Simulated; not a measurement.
# IrScBa2O6, r2SCAN +U with spin-orbit coupling: a self-consistent calculation at fixed positions

Program: an electronic-structure code (development build), plane waves with its own PAW datasets. The cell is a known structure type with other elements put in, at an estimated volume. It was generated, and needn't be a real material.

## Input

Lengths are in Å, energies in eV and positions fractional. Keys for the starting density, mixing and convergence are left out.

```yaml
crystal:
  lattice:
    - [0.0, 4.11445993, 4.11445993]
    - [4.11445993, 0.0, 4.11445993]
    - [4.11445993, 4.11445993, 0.0]
  atoms:
    - { symbol: Ir, position: [0.0, 0.0, 0.0] }
    - { symbol: Sc, position: [0.5, 0.5, 0.5] }
    - { symbol: Ba, position: [0.25, 0.25, 0.25] }
    - { symbol: Ba, position: [0.75, 0.75, 0.75] }
    - { symbol: O, position: [0.75762798, 0.24237202, 0.24237202] }
    - { symbol: O, position: [0.24237202, 0.75762798, 0.75762798] }
    - { symbol: O, position: [0.24237202, 0.75762798, 0.24237202] }
    - { symbol: O, position: [0.75762798, 0.24237202, 0.75762798] }
    - { symbol: O, position: [0.24237202, 0.24237202, 0.75762798] }
    - { symbol: O, position: [0.75762798, 0.75762798, 0.24237202] }
kpoints:
  mp_grid: { grid: [4, 4, 4], shift: [0.0, 0.0, 0.0] }
magnetization:
  noncollinear: true
  spin_orbit: true
scf:
  occupations: { method: fermi_dirac }
hamiltonian:
  pseudopotentials: { kind: paw_fr }
  xc: r2scan
  hubbard:
    projectors: all-electron-ortho-atomic
    sites: [{ species: Ir, l: d, u_eff: 3.47 }]
basis:
  ecutwfc: 500
```

## Result

- Free energy: -29385.3586 eV per cell, -2938.5359 eV per atom (its zero depends on the PAW datasets)
- Energy extrapolated to zero smearing: -29385.3415 eV per cell
- Valence electrons: 84
- k-points at the start of the run: 8
- Spin: spinor wavefunctions, with every site's spin moment under 0.01 μB

Electrons near each atom are the smooth valence density's integral over a sphere (radii in Å: Ir 1.40, Sc 1.40, Ba 1.40, O 0.95). The spheres may overlap, only waves up to 11 Å⁻¹ are summed, and the values aren't ionic charges.

| Atom | Electrons |
|---|---|
| Ir 1 | 16.41 |
| Sc 2 | 9.93 |
| Ba 3 | 7.38 |
| Ba 4 | 7.38 |
| O 5 | 5.72 |
| O 6 | 5.72 |
| O 7 | 5.72 |
| O 8 | 5.72 |
| O 9 | 5.72 |
| O 10 | 5.72 |

Eigenvalues of the Hubbard occupation matrices (spin and orbital together):

- Ir 1 5d: 0.46 0.46 0.46 0.46 0.51 0.51 0.98 0.98 0.98 0.98

Long-wave Fourier components of the smooth valence density, as its integral over the cell times exp(-iG·r), in electrons:

| h k l | d, Å | Re | Im |
|---|---|---|---|
| 0 0 1 | 4.751 | 6.40 | 0.00 |
| 0 1 0 | 4.751 | 6.40 | 0.00 |
| 1 0 0 | 4.751 | 6.40 | 0.00 |
| 1 1 1 | 4.751 | 6.40 | 0.00 |
| 0 1 1 | 4.114 | 19.8 | 0.00 |
| 1 0 1 | 4.114 | 19.8 | 0.00 |
| 1 1 0 | 4.114 | 19.8 | 0.00 |
| 0 1 -1 | 2.909 | 13.1 | 0.00 |
| 1 0 -1 | 2.909 | 13.1 | 0.00 |
| 1 1 2 | 2.909 | 13.1 | 0.00 |
| 1 -1 0 | 2.909 | 13.1 | 0.00 |
| 1 2 1 | 2.909 | 13.1 | 0.00 |
| 2 1 1 | 2.909 | 13.1 | 0.00 |
| 0 1 2 | 2.481 | 2.28 | 0.00 |

A later search on this cell and these settings reached a state 9.1 meV per atom lower, so the state above isn't the ground state.
